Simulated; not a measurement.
# Ge2Dy, r2SCAN: a self-consistent calculation at fixed positions

Program: an electronic-structure code (development build), plane waves with its own PAW datasets. The cell is a known structure type with other elements put in, at an estimated volume. It was generated, and needn't be a real material.

## Input

Lengths are in Å, energies in eV and positions fractional. Keys for the starting density, mixing and convergence are left out.

```yaml
crystal:
  lattice:
    - [0.0, 3.515376, 0.0]
    - [3.515376, 0.0, 0.0]
    - [1.757688, 1.757688, -4.337042]
  atoms:
    - { symbol: Ge, position: [0.3333, 0.3333, 0.3334] }
    - { symbol: Ge, position: [0.6667, 0.6667, 0.6666] }
    - { symbol: Dy, position: [0.0, 0.0, 0.0] }
kpoints:
  mp_grid: { grid: [6, 6, 4], shift: [0.5, 0.5, 0.5] }
magnetization:
  spin_polarized: false
scf:
  occupations: { method: gaussian, width: 0.0213 }
  lower_state_search: standard
hamiltonian:
  pseudopotentials: { kind: paw }
  xc: r2scan
basis:
  ecutwfc: 500
```

## Result

- Free energy: -19219.0374 eV per cell, -6406.3458 eV per atom (its zero depends on the PAW datasets)
- Energy extrapolated to zero smearing: -19219.0355 eV per cell
- Valence electrons: 48
- k-points at the start of the run: 42
- Spin: not polarised

Electrons near each atom are the smooth valence density's integral over a sphere (radii in Å: Ge 1.40, Dy 1.40). The spheres may overlap, only waves up to 11 Å⁻¹ are summed, and the values aren't ionic charges.

| Atom | Electrons |
|---|---|
| Ge 1 | 12.95 |
| Ge 2 | 12.95 |
| Dy 3 | 17.94 |

Long-wave Fourier components of the smooth valence density, as its integral over the cell times exp(-iG·r), in electrons:

| h k l | d, Å | Re | Im |
|---|---|---|---|
| 0 0 1 | 4.337 | 4.05 | 0.00 |
| 0 1 0 | 3.258 | 3.23 | 0.00 |
| 0 1 1 | 3.258 | 3.22 | 0.00 |
| 1 0 0 | 3.258 | 3.23 | 0.00 |
| 1 0 1 | 3.258 | 3.22 | 0.00 |
| 1 1 1 | 2.486 | 28.0 | 0.00 |
| 1 -1 0 | 2.486 | 28.0 | 0.00 |
| 0 1 2 | 2.233 | 25.6 | 0.00 |
| 0 1 -1 | 2.233 | 25.6 | 0.00 |
| 1 0 2 | 2.233 | 25.6 | 0.00 |
| 1 0 -1 | 2.233 | 25.6 | 0.00 |
| 0 0 2 | 2.168 | 1.64 | 0.00 |
| 1 1 0 | 2.157 | 1.74 | 0.00 |
| 1 1 2 | 2.157 | 1.72 | 0.00 |

This state isn't known to be the ground state.
